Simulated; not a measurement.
# In5S8, PBE: a self-consistent calculation at fixed positions

Program: an electronic-structure code (development build), plane waves with its own PAW datasets. The cell is a crystal's, with a point defect. It was generated, and needn't be a real material.

## Input

Lengths are in Å, energies in eV and positions fractional. Keys for the starting density, mixing and convergence are left out.

```yaml
crystal:
  lattice:
    - [-0.120731, 5.486832, 5.340167]
    - [5.223972, -0.051148, 5.270585]
    - [5.145896, 5.339174, 0.026928]
  atoms:
    - { symbol: In, position: [0.99798, 0.025218, 0.968781] }
    - { symbol: In, position: [0.006853, 0.016092, 0.487654] }
    - { symbol: In, position: [0.016384, 0.487156, 0.021891] }
    - { symbol: In, position: [0.631877, 0.61151, 0.62376] }
    - { symbol: In, position: [0.355356, 0.385237, 0.374364] }
    - { symbol: S, position: [0.198929, 0.765099, 0.753386] }
    - { symbol: S, position: [0.24515, 0.237436, 0.778204] }
    - { symbol: S, position: [0.79122, 0.181347, 0.776329] }
    - { symbol: S, position: [0.253922, 0.257376, 0.205043] }
    - { symbol: S, position: [0.775109, 0.719392, 0.765381] }
    - { symbol: S, position: [0.20826, 0.778438, 0.244479] }
    - { symbol: S, position: [0.732314, 0.780606, 0.251229] }
    - { symbol: S, position: [0.797674, 0.23432, 0.249704] }
kpoints:
  mp_grid: { grid: [3, 3, 3], shift: [0.0, 0.5, 0.5] }
magnetization:
  spin_polarized: false
scf:
  occupations: { method: fermi_dirac }
  lower_state_search: "off"
hamiltonian:
  pseudopotentials: { kind: paw }
  xc: pbe
basis:
  ecutwfc: 420
```

## Result

- Free energy: -35208.6122 eV per cell, -2708.3548 eV per atom (its zero depends on the PAW datasets)
- Energy extrapolated to zero smearing: -35208.5082 eV per cell
- Valence electrons: 113
- k-points at the start of the run: 14
- Spin: not polarised

Electrons near each atom are the smooth valence density's integral over a sphere (radii in Å: In 1.40, S 1.32). The spheres may overlap, only waves up to 11 Å⁻¹ are summed, and the values aren't ionic charges.

| Atom | Electrons |
|---|---|
| In 1 | 11.75 |
| In 2 | 11.61 |
| In 3 | 11.62 |
| In 4 | 11.53 |
| In 5 | 11.47 |
| S 6 | 5.44 |
| S 7 | 5.37 |
| S 8 | 5.53 |
| S 9 | 5.45 |
| S 10 | 5.25 |
| S 11 | 5.31 |
| S 12 | 5.34 |
| S 13 | 5.42 |

Long-wave Fourier components of the smooth valence density, as its integral over the cell times exp(-iG·r), in electrons:

| h k l | d, Å | Re | Im |
|---|---|---|---|
| 1 0 0 | 6.276 | 24.8 | -2.06 |
| 0 1 0 | 6.168 | -1.66 | -3.64 |
| 1 1 1 | 6.089 | 2.03 | 3.80 |
| 0 0 1 | 6.051 | -0.99 | -0.27 |
| 1 0 1 | 5.435 | 8.61 | -0.42 |
| 1 1 0 | 5.291 | 9.55 | -1.51 |
| 0 1 1 | 5.242 | -8.74 | -1.01 |
| 1 -1 0 | 3.845 | 27.9 | 4.77 |
| 2 1 1 | 3.825 | -26.8 | 1.77 |
| 0 1 -1 | 3.758 | 8.95 | -4.99 |
| 1 0 -1 | 3.738 | 26.2 | -1.80 |
| 1 2 1 | 3.710 | -8.84 | 1.93 |
| 1 1 2 | 3.705 | -8.89 | 3.75 |
| 2 0 1 | 3.312 | 17.7 | 0.68 |

This state isn't known to be the ground state.
